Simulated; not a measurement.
# Mg2O10P2, r2SCAN: a self-consistent calculation at fixed positions

Program: an electronic-structure code (development build), plane waves with its own PAW datasets. The cell is a known structure type with other elements put in, at an estimated volume. It was generated, and needn't be a real material.

## Input

Lengths are in Å, energies in eV and positions fractional. Keys for the starting density, mixing and convergence are left out.

```yaml
crystal:
  lattice:
    - [6.395791, 0.0, 0.0]
    - [0.0, 6.395791, 0.0]
    - [0.0, 0.0, 4.114126]
  atoms:
    - { symbol: Mg, position: [0.25, 0.25, 0.7815] }
    - { symbol: Mg, position: [0.75, 0.75, 0.2185] }
    - { symbol: O, position: [0.25, 0.25, 0.2048] }
    - { symbol: O, position: [0.75, 0.75, 0.7952] }
    - { symbol: P, position: [0.25, 0.75, 0.5] }
    - { symbol: P, position: [0.75, 0.25, 0.5] }
    - { symbol: O, position: [0.75, 0.4445, 0.2869] }
    - { symbol: O, position: [0.0555, 0.75, 0.2869] }
    - { symbol: O, position: [0.75, 0.0555, 0.2869] }
    - { symbol: O, position: [0.4445, 0.75, 0.2869] }
    - { symbol: O, position: [0.25, 0.5555, 0.7131] }
    - { symbol: O, position: [0.5555, 0.25, 0.7131] }
    - { symbol: O, position: [0.25, 0.9445, 0.7131] }
    - { symbol: O, position: [0.9445, 0.25, 0.7131] }
kpoints:
  mp_grid: { grid: [3, 3, 5], shift: [0.5, 0.5, 0.5] }
magnetization:
  spin_polarized: false
scf:
  occupations: { method: fermi_dirac, width: 0.0132 }
  lower_state_search: "off"
hamiltonian:
  pseudopotentials: { kind: paw }
  xc: r2scan
basis:
  ecutwfc: 500
```

## Result

- Free energy: -11049.0381 eV per cell, -789.2170 eV per atom (its zero depends on the PAW datasets)
- Energy extrapolated to zero smearing: -11049.0265 eV per cell
- Valence electrons: 90
- k-points at the start of the run: 9
- Spin: not polarised

Electrons near each atom are the smooth valence density's integral over a sphere (radii in Å: Mg 1.40, O 0.95, P 1.39). The spheres may overlap, only waves up to 11 Å⁻¹ are summed, and the values aren't ionic charges.

| Atom | Electrons |
|---|---|
| Mg 1 | 10.48 |
| Mg 2 | 10.48 |
| O 3 | 5.40 |
| O 4 | 5.40 |
| P 5 | 10.03 |
| P 6 | 10.03 |
| O 7 | 5.82 |
| O 8 | 5.82 |
| O 9 | 5.82 |
| O 10 | 5.82 |
| O 11 | 5.82 |
| O 12 | 5.82 |
| O 13 | 5.82 |
| O 14 | 5.82 |

Long-wave Fourier components of the smooth valence density, as its integral over the cell times exp(-iG·r), in electrons:

| h k l | d, Å | Re | Im |
|---|---|---|---|
| 1 1 0 | 4.522 | -6.87 | 0.00 |
| 1 -1 0 | 4.522 | 6.87 | 0.00 |
| 0 0 1 | 4.114 | -8.50 | 0.00 |
| 0 1 1 | 3.460 | 18.0 | 0.00 |
| 0 1 -1 | 3.460 | -18.0 | 0.00 |
| 1 0 1 | 3.460 | 18.0 | 0.00 |
| 1 0 -1 | 3.460 | -18.0 | 0.00 |
| 0 2 0 | 3.198 | -31.4 | 0.00 |
| 2 0 0 | 3.198 | -31.4 | 0.00 |
| 1 1 1 | 3.043 | -11.2 | 0.00 |
| 1 1 -1 | 3.043 | -11.2 | 0.00 |
| 1 -1 1 | 3.043 | 11.2 | 0.00 |
| 1 -1 -1 | 3.043 | 11.2 | 0.00 |
| 0 2 1 | 2.525 | -1.99 | 0.00 |

This state isn't known to be the ground state.
